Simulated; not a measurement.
# Zn8Sb8, r2SCAN: a self-consistent calculation at fixed positions

Program: an electronic-structure code (development build), plane waves with its own PAW datasets. The cell is a known structure type with other elements put in, at an estimated volume, with no exact symmetry. It was generated, and needn't be a real material.

## Input

Lengths are in Å, energies in eV and positions fractional. Keys for the starting density, mixing and convergence are left out.

```yaml
crystal:
  lattice:
    - [6.09835182, -0.01793636, 0.02777929]
    - [-0.0223299, 7.65730196, -0.12880217]
    - [0.03625468, -0.13502537, 7.98768085]
  atoms:
    - { symbol: Zn, position: [0.453857, 0.133113, 0.932502] }
    - { symbol: Zn, position: [0.009231, 0.882169, 0.366912] }
    - { symbol: Zn, position: [0.957793, 0.364899, 0.161789] }
    - { symbol: Zn, position: [0.544544, 0.592913, 0.657386] }
    - { symbol: Zn, position: [0.542363, 0.898293, 0.128704] }
    - { symbol: Zn, position: [0.967012, 0.06319, 0.686365] }
    - { symbol: Zn, position: [0.105081, 0.652942, 0.879786] }
    - { symbol: Zn, position: [0.440036, 0.393446, 0.371836] }
    - { symbol: Sb, position: [0.080356, 0.04572, 0.127726] }
    - { symbol: Sb, position: [0.345402, 0.926053, 0.634146] }
    - { symbol: Sb, position: [0.595129, 0.443647, 0.874872] }
    - { symbol: Sb, position: [0.840274, 0.614118, 0.383837] }
    - { symbol: Sb, position: [0.874458, 0.942495, 0.892471] }
    - { symbol: Sb, position: [0.632283, 0.076763, 0.409811] }
    - { symbol: Sb, position: [0.350647, 0.58594, 0.081195] }
    - { symbol: Sb, position: [0.156731, 0.381922, 0.56919] }
kpoints:
  mp_grid: { grid: [3, 3, 3], shift: [0.5, 0.0, 0.5] }
magnetization:
  spin_polarized: false
scf:
  occupations: { method: cold, width: 0.0298 }
  lower_state_search: "off"
hamiltonian:
  pseudopotentials: { kind: paw }
  xc: r2scan
basis:
  ecutwfc: 500
```

## Result

- Free energy: -78590.2596 eV per cell, -4911.8912 eV per atom (its zero depends on the PAW datasets)
- Energy extrapolated to zero smearing: -78590.2597 eV per cell
- Valence electrons: 216
- k-points at the start of the run: 14
- Spin: not polarised

Electrons near each atom are the smooth valence density's integral over a sphere (radii in Å: Zn 1.40, Sb 1.40). The spheres may overlap, only waves up to 11 Å⁻¹ are summed, and the values aren't ionic charges.

| Atom | Electrons |
|---|---|
| Zn 1 | 11.21 |
| Zn 2 | 11.62 |
| Zn 3 | 11.13 |
| Zn 4 | 11.58 |
| Zn 5 | 11.28 |
| Zn 6 | 11.91 |
| Zn 7 | 11.34 |
| Zn 8 | 11.34 |
| Sb 9 | 13.49 |
| Sb 10 | 13.19 |
| Sb 11 | 13.57 |
| Sb 12 | 13.24 |
| Sb 13 | 13.85 |
| Sb 14 | 13.19 |
| Sb 15 | 13.49 |
| Sb 16 | 13.17 |

Long-wave Fourier components of the smooth valence density, as its integral over the cell times exp(-iG·r), in electrons:

| h k l | d, Å | Re | Im |
|---|---|---|---|
| 0 0 1 | 7.984 | 4.72 | -0.81 |
| 0 1 0 | 7.654 | 8.35 | 4.36 |
| 1 0 0 | 6.098 | -0.73 | -4.66 |
| 0 1 -1 | 5.620 | 6.99 | 2.98 |
| 0 1 1 | 5.434 | 1.43 | 4.46 |
| 1 0 1 | 4.867 | 4.07 | -11.2 |
| 1 0 -1 | 4.825 | -8.64 | 3.75 |
| 1 -1 0 | 4.783 | 18.4 | 2.79 |
| 1 1 0 | 4.756 | 15.5 | 11.5 |
| 1 -1 1 | 4.154 | -2.76 | 11.8 |
| 1 1 -1 | 4.112 | 12.4 | -13.1 |
| 1 1 1 | 4.061 | 17.2 | 16.6 |
| 1 -1 -1 | 4.053 | -7.46 | -2.47 |
| 0 0 2 | 3.992 | 9.55 | 5.03 |

This state isn't known to be the ground state.
